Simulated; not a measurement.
# O2Eu2Cl2, PBE: a self-consistent calculation at fixed positions

Program: an electronic-structure code (development build), plane waves with its own PAW datasets. The cell is strained, with displaced atoms. It was generated, and needn't be a real material.

## Input

Lengths are in Å, energies in eV and positions fractional. Keys for the starting density, mixing and convergence are left out.

```yaml
crystal:
  lattice:
    - [3.990152, 0.017876, -0.014878]
    - [0.017876, 4.00292, 0.028764]
    - [-0.025125, 0.048573, 6.70036]
  atoms:
    - { symbol: O, position: [0.002671, 0.038672, 0.004448] }
    - { symbol: O, position: [0.524085, 0.506431, 0.993127] }
    - { symbol: Eu, position: [0.971573, 0.508987, 0.183275] }
    - { symbol: Eu, position: [0.509863, 0.001845, 0.839571] }
    - { symbol: Cl, position: [0.999988, 0.517694, 0.633042] }
    - { symbol: Cl, position: [0.484464, 0.025503, 0.361287] }
kpoints:
  mp_grid: { grid: [5, 5, 3], shift: [0.0, 0.0, 0.5] }
magnetization:
  spin_polarized: false
scf:
  occupations: { method: fermi_dirac }
  lower_state_search: "off"
hamiltonian:
  pseudopotentials: { kind: paw }
  xc: pbe
basis:
  ecutwfc: 420
```

## Result

- Free energy: -20825.5649 eV per cell, -3470.9275 eV per atom (its zero depends on the PAW datasets)
- Energy extrapolated to zero smearing: -20824.8184 eV per cell
- Valence electrons: 60
- k-points at the start of the run: 38
- Spin: not polarised

Electrons near each atom are the smooth valence density's integral over a sphere (radii in Å: O 0.95, Eu 1.40, Cl 1.28). The spheres may overlap, only waves up to 11 Å⁻¹ are summed, and the values aren't ionic charges.

| Atom | Electrons |
|---|---|
| O 1 | 5.69 |
| O 2 | 5.70 |
| Eu 3 | 14.77 |
| Eu 4 | 14.81 |
| Cl 5 | 6.24 |
| Cl 6 | 6.25 |

Long-wave Fourier components of the smooth valence density, as the integral over the cell of the density times exp(-iG·r), in electrons:

| h k l | d, Å | Re | Im |
|---|---|---|---|
| 0 0 1 | 6.700 | 17.2 | -1.04 |
| 0 1 0 | 4.003 | -0.18 | -0.74 |
| 1 0 0 | 3.990 | -0.06 | 3.07 |
| 0 1 1 | 3.458 | 1.13 | 11.5 |
| 1 0 -1 | 3.439 | -2.31 | 14.8 |
| 1 0 1 | 3.417 | -0.66 | -10.6 |
| 0 1 -1 | 3.414 | 1.61 | -12.8 |
| 0 0 2 | 3.350 | -2.94 | 1.77 |
| 1 1 0 | 2.839 | -16.1 | -1.83 |
| 1 -1 0 | 2.813 | -15.5 | -2.33 |
| 1 1 1 | 2.618 | 2.30 | -1.58 |
| 1 1 -1 | 2.609 | 5.35 | -2.94 |
| 1 -1 -1 | 2.608 | 6.32 | 0.11 |
| 0 1 2 | 2.587 | 2.78 | 17.5 |

This state isn't known to be the ground state. Spin polarisation was switched off, and a magnetic state may lie much lower.
